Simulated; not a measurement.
# C2Cl2O4Pb2, PBE: a self-consistent calculation at fixed positions

Program: an electronic-structure code (development build), plane waves with its own PAW datasets. The cell is strained, with displaced atoms. It was generated, and needn't be a real material.

## Input

Lengths are in Å, energies in eV and positions fractional. Keys for the starting density, mixing and convergence are left out.

```yaml
crystal:
  lattice:
    - [2.960926, 3.005334, -0.017345]
    - [2.926447, -2.970445, 0.003121]
    - [0.873803, 0.037749, -9.339009]
  atoms:
    - { symbol: C, position: [0.631041, 0.367083, 0.494445] }
    - { symbol: C, position: [0.365749, 0.631673, 0.498682] }
    - { symbol: Cl, position: [0.277015, 0.271341, 0.881201] }
    - { symbol: Cl, position: [0.716492, 0.724224, 0.117555] }
    - { symbol: O, position: [0.78298, 0.33083, 0.612054] }
    - { symbol: O, position: [0.671848, 0.217487, 0.394269] }
    - { symbol: O, position: [0.223047, 0.677113, 0.388424] }
    - { symbol: O, position: [0.333257, 0.789157, 0.610665] }
    - { symbol: Pb, position: [0.776069, 0.776954, 0.77631] }
    - { symbol: Pb, position: [0.226663, 0.223554, 0.227776] }
kpoints:
  mp_grid: { grid: [4, 4, 2], shift: [0.0, 0.0, 0.0] }
magnetization:
  spin_polarized: false
scf:
  occupations: { method: fermi_dirac }
  lower_state_search: "off"
hamiltonian:
  pseudopotentials: { kind: paw }
  xc: pbe
basis:
  ecutwfc: 420
```

## Result

- Free energy: -28745.0475 eV per cell, -2874.5047 eV per atom (its zero depends on the PAW datasets)
- Energy extrapolated to zero smearing: -28745.0475 eV per cell
- Valence electrons: 74
- k-points at the start of the run: 20
- Spin: not polarised

Electrons near each atom are the smooth valence density's integral over a sphere (radii in Å: C 1.06, Cl 1.28, O 0.95, Pb 1.40). The spheres may overlap, only waves up to 11 Å⁻¹ are summed, and the values aren't ionic charges.

| Atom | Electrons |
|---|---|
| C 1 | 5.79 |
| C 2 | 5.58 |
| Cl 3 | 6.19 |
| Cl 4 | 6.19 |
| O 5 | 5.87 |
| O 6 | 6.12 |
| O 7 | 5.99 |
| O 8 | 5.93 |
| Pb 9 | 11.74 |
| Pb 10 | 11.74 |

Long-wave Fourier components of the smooth valence density, as its integral over the cell times exp(-iG·r), in electrons:

| h k l | d, Å | Re | Im |
|---|---|---|---|
| 0 0 1 | 9.337 | -11.8 | 0.04 |
| 0 0 2 | 4.668 | -8.78 | 0.64 |
| 1 0 0 | 4.207 | -5.74 | -0.05 |
| 0 1 0 | 4.161 | -4.49 | 0.03 |
| 1 0 1 | 3.946 | -7.54 | 0.47 |
| 0 1 1 | 3.893 | -7.20 | 0.48 |
| 1 0 -1 | 3.734 | 17.2 | -0.18 |
| 0 1 -1 | 3.715 | 16.5 | 0.10 |
| 1 0 2 | 3.246 | -2.33 | 0.49 |
| 0 1 2 | 3.208 | -2.26 | -0.02 |
| 0 0 3 | 3.112 | -6.79 | -0.23 |
| 1 0 -2 | 3.017 | -9.22 | 0.28 |
| 0 1 -2 | 3.013 | -8.89 | -0.14 |
| 1 -1 0 | 2.988 | 4.68 | -0.16 |

This state isn't known to be the ground state.
